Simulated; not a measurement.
# CsCdC3O6, a composed functional: a self-consistent calculation at fixed positions

Program: an electronic-structure code (development build), plane waves with its own PAW datasets. The cell is a known structure type with other elements put in, at an estimated volume. It was generated, and needn't be a real material.

## Input

Lengths are in Å, energies in eV and positions fractional. Keys for the starting density, mixing and convergence are left out.

```yaml
crystal:
  lattice:
    - [5.26528, 0.0, 0.0]
    - [0.0, 5.26528, 0.0]
    - [0.0, 0.0, 5.26528]
  atoms:
    - { symbol: Cs, position: [0.0, 0.0, 0.0] }
    - { symbol: Cd, position: [0.5, 0.5, 0.5] }
    - { symbol: C, position: [0.0, 0.5, 0.5] }
    - { symbol: C, position: [0.5, 0.0, 0.5] }
    - { symbol: C, position: [0.5, 0.5, 0.0] }
    - { symbol: O, position: [0.0, 0.24, 0.5] }
    - { symbol: O, position: [0.0, 0.76, 0.5] }
    - { symbol: O, position: [0.5, 0.0, 0.24] }
    - { symbol: O, position: [0.5, 0.0, 0.76] }
    - { symbol: O, position: [0.24, 0.5, 0.0] }
    - { symbol: O, position: [0.76, 0.5, 0.0] }
kpoints:
  mp_grid: { grid: [4, 4, 4], shift: [0.0, 0.0, 0.0] }
magnetization:
  spin_polarized: false
scf:
  occupations: { method: fermi_dirac }
  lower_state_search: "off"
hamiltonian:
  pseudopotentials: { kind: paw }
  xc: { exchange: { slater: 0.49, b88: 0.51 }, correlation: pbe }
basis:
  ecutwfc: 420
```

## Result

- Free energy: -17812.9271 eV per cell, -1619.3570 eV per atom (its zero depends on the PAW datasets)
- Energy extrapolated to zero smearing: -17812.8361 eV per cell
- Valence electrons: 77
- k-points at the start of the run: 11
- Spin: not polarised

Electrons near each atom are the smooth valence density's integral over a sphere (radii in Å: Cs 1.40, Cd 1.40, C 1.06, O 0.95). The spheres may overlap, only waves up to 11 Å⁻¹ are summed, and the values aren't ionic charges.

| Atom | Electrons |
|---|---|
| Cs 1 | 6.75 |
| Cd 2 | 18.74 |
| C 3 | 4.35 |
| C 4 | 4.35 |
| C 5 | 4.35 |
| O 6 | 5.64 |
| O 7 | 5.64 |
| O 8 | 5.64 |
| O 9 | 5.64 |
| O 10 | 5.64 |
| O 11 | 5.64 |

Long-wave Fourier components of the smooth valence density, as its integral over the cell times exp(-iG·r), in electrons:

| h k l | d, Å | Re | Im |
|---|---|---|---|
| 0 0 1 | 5.265 | -13.6 | 0.00 |
| 0 1 0 | 5.265 | -13.6 | 0.00 |
| 1 0 0 | 5.265 | -13.6 | 0.00 |
| 0 1 1 | 3.723 | 7.31 | 0.00 |
| 0 1 -1 | 3.723 | 7.31 | 0.00 |
| 1 0 1 | 3.723 | 7.31 | 0.00 |
| 1 0 -1 | 3.723 | 7.31 | 0.00 |
| 1 1 0 | 3.723 | 7.31 | 0.00 |
| 1 -1 0 | 3.723 | 7.31 | 0.00 |
| 1 1 1 | 3.040 | -5.98 | 0.00 |
| 1 1 -1 | 3.040 | -5.98 | 0.00 |
| 1 -1 1 | 3.040 | -5.98 | 0.00 |
| 1 -1 -1 | 3.040 | -5.98 | 0.00 |
| 0 0 2 | 2.633 | 27.3 | 0.00 |

This state isn't known to be the ground state.
